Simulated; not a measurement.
# Pt2Tl4Cl11Br, LDA: a self-consistent calculation at fixed positions

Program: an electronic-structure code (development build), plane waves with its own PAW datasets. The cell is a crystal's, with a point defect. It was generated, and needn't be a real material.

## Input

Lengths are in Å, energies in eV and positions fractional. Keys for the starting density, mixing and convergence are left out.

```yaml
crystal:
  lattice:
    - [-4.769125, 9.537453, 4.767605]
    - [4.773244, 0.002343, 4.767038]
    - [4.775026, 4.771396, 0.000562]
  atoms:
    - { symbol: Pt, position: [0.989507, 0.986012, 0.993262] }
    - { symbol: Pt, position: [0.49449, 0.512312, 0.975827] }
    - { symbol: Tl, position: [0.142411, 0.397777, 0.199196] }
    - { symbol: Tl, position: [0.630516, 0.828098, 0.296428] }
    - { symbol: Tl, position: [0.364928, 0.110947, 0.735085] }
    - { symbol: Tl, position: [0.898618, 0.62652, 0.750103] }
    - { symbol: Cl, position: [0.372657, 0.596283, 0.264136] }
    - { symbol: Cl, position: [0.869585, 0.123396, 0.229749] }
    - { symbol: Cl, position: [0.123234, 0.86371, 0.240931] }
    - { symbol: Cl, position: [0.620707, 0.385539, 0.247602] }
    - { symbol: Br, position: [0.125732, 0.868499, 0.744626] }
    - { symbol: Cl, position: [0.599767, 0.381147, 0.768541] }
    - { symbol: Cl, position: [0.373516, 0.614805, 0.786499] }
    - { symbol: Cl, position: [0.886593, 0.139283, 0.730195] }
    - { symbol: Cl, position: [0.115373, 0.322358, 0.798562] }
    - { symbol: Cl, position: [0.629622, 0.832472, 0.782986] }
    - { symbol: Cl, position: [0.403459, 0.119513, 0.242347] }
    - { symbol: Cl, position: [0.870428, 0.624192, 0.29805] }
kpoints:
  mp_grid: { grid: [2, 3, 3], shift: [0.5, 0.5, 0.5] }
magnetization:
  spin_polarized: false
scf:
  occupations: { method: gaussian, width: 0.0379 }
  lower_state_search: "off"
hamiltonian:
  pseudopotentials: { kind: paw }
  xc: lda
basis:
  ecutwfc: 420
```

## Result

- Free energy: -83265.8611 eV per cell, -4625.8812 eV per atom (its zero depends on the PAW datasets)
- Energy extrapolated to zero smearing: -83265.8611 eV per cell
- Valence electrons: 172
- k-points at the start of the run: 9
- Spin: not polarised

Electrons near each atom are the smooth valence density's integral over a sphere (radii in Å: Pt 1.40, Tl 1.40, Cl 1.28, Br 1.40). The spheres may overlap, only waves up to 11 Å⁻¹ are summed, and the values aren't ionic charges.

| Atom | Electrons |
|---|---|
| Pt 1 | 17.28 |
| Pt 2 | 17.66 |
| Tl 3 | 11.14 |
| Tl 4 | 11.13 |
| Tl 5 | 11.13 |
| Tl 6 | 11.13 |
| Cl 7 | 6.18 |
| Cl 8 | 6.17 |
| Cl 9 | 6.13 |
| Cl 10 | 6.13 |
| Br 11 | 6.13 |
| Cl 12 | 6.38 |
| Cl 13 | 6.48 |
| Cl 14 | 6.23 |
| Cl 15 | 6.28 |
| Cl 16 | 6.28 |
| Cl 17 | 6.19 |
| Cl 18 | 6.20 |

Long-wave Fourier components of the smooth valence density, as its integral over the cell times exp(-iG·r), in electrons:

| h k l | d, Å | Re | Im |
|---|---|---|---|
| 1 0 0 | 11.013 | -0.05 | -1.59 |
| 0 1 1 | 5.757 | -2.13 | -0.69 |
| 1 0 1 | 5.753 | 5.14 | -3.92 |
| 0 1 0 | 5.750 | -4.68 | 5.46 |
| 1 1 1 | 5.510 | 36.1 | 4.41 |
| 0 0 1 | 5.509 | 32.5 | 2.99 |
| 2 0 0 | 5.506 | 33.2 | 2.97 |
| 1 -1 0 | 5.506 | 35.7 | 0.89 |
| 1 -1 -1 | 4.773 | 11.2 | 3.95 |
| 2 0 1 | 4.769 | 10.2 | 5.96 |
| 1 1 0 | 4.767 | 11.3 | 0.68 |
| 1 0 -1 | 4.378 | 0.80 | -5.90 |
| 2 1 1 | 4.377 | -3.29 | -3.65 |
| 2 -1 0 | 4.377 | -4.80 | 2.22 |

This state isn't known to be the ground state.
